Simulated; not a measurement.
# Cs2InAgLi6, r2SCAN with spin-orbit coupling: a self-consistent calculation at fixed positions

Program: an electronic-structure code (development build), plane waves with its own PAW datasets. The cell is a known structure type with other elements put in, at an estimated volume. It was generated, and needn't be a real material.

## Input

Lengths are in Å, energies in eV and positions fractional. Keys for the starting density, mixing and convergence are left out.

```yaml
crystal:
  lattice:
    - [0.0, 4.724379, 4.724379]
    - [4.724379, 0.0, 4.724379]
    - [4.724379, 4.724379, 0.0]
  atoms:
    - { symbol: Cs, position: [0.25, 0.25, 0.25] }
    - { symbol: Cs, position: [0.75, 0.75, 0.75] }
    - { symbol: In, position: [0.0, 0.0, 0.0] }
    - { symbol: Ag, position: [0.5, 0.5, 0.5] }
    - { symbol: Li, position: [0.76021, 0.23979, 0.23979] }
    - { symbol: Li, position: [0.23979, 0.76021, 0.23979] }
    - { symbol: Li, position: [0.23979, 0.76021, 0.76021] }
    - { symbol: Li, position: [0.76021, 0.23979, 0.76021] }
    - { symbol: Li, position: [0.23979, 0.23979, 0.76021] }
    - { symbol: Li, position: [0.76021, 0.76021, 0.23979] }
kpoints:
  mp_grid: { grid: [4, 4, 4], shift: [0.0, 0.0, 0.0] }
magnetization:
  noncollinear: true
  spin_orbit: true
scf:
  occupations: { method: methfessel_paxton, width: 0.1028 }
hamiltonian:
  pseudopotentials: { kind: paw_fr }
  xc: r2scan
basis:
  ecutwfc: 500
```

## Result

- Free energy: -25770.9421 eV per cell, -2577.0942 eV per atom (its zero depends on the PAW datasets)
- Energy extrapolated to zero smearing: -25770.9415 eV per cell
- Valence electrons: 68
- k-points at the start of the run: 8
- Spin: spinor wavefunctions, with every site's spin moment under 0.01 μB

Electrons near each atom are the smooth valence density's integral over a sphere (radii in Å: Cs 1.40, In 1.40, Ag 1.40, Li 1.40). The spheres may overlap, only waves up to 11 Å⁻¹ are summed, and the values aren't ionic charges.

| Atom | Electrons |
|---|---|
| Cs 1 | 6.73 |
| Cs 2 | 6.73 |
| In 3 | 11.99 |
| Ag 4 | 18.22 |
| Li 5 | 2.99 |
| Li 6 | 2.99 |
| Li 7 | 2.99 |
| Li 8 | 2.99 |
| Li 9 | 2.99 |
| Li 10 | 2.99 |

Long-wave Fourier components of the smooth valence density, as its integral over the cell times exp(-iG·r), in electrons:

| h k l | d, Å | Re | Im |
|---|---|---|---|
| 0 0 1 | 5.455 | -4.68 | 0.00 |
| 0 1 0 | 5.455 | -4.68 | 0.00 |
| 1 0 0 | 5.455 | -4.68 | 0.00 |
| 1 1 1 | 5.455 | -4.68 | 0.00 |
| 0 1 1 | 4.724 | 20.2 | 0.00 |
| 1 0 1 | 4.724 | 20.2 | 0.00 |
| 1 1 0 | 4.724 | 20.2 | 0.00 |
| 0 1 -1 | 3.341 | 25.4 | 0.00 |
| 1 0 -1 | 3.341 | 25.4 | 0.00 |
| 1 1 2 | 3.341 | 25.4 | 0.00 |
| 1 2 1 | 3.341 | 25.4 | 0.00 |
| 1 -1 0 | 3.341 | 25.4 | 0.00 |
| 2 1 1 | 3.341 | 25.4 | 0.00 |
| 0 1 2 | 2.849 | -5.24 | 0.00 |

A later search on this cell and these settings reached a state 30 meV per atom lower, so the state above isn't the ground state.
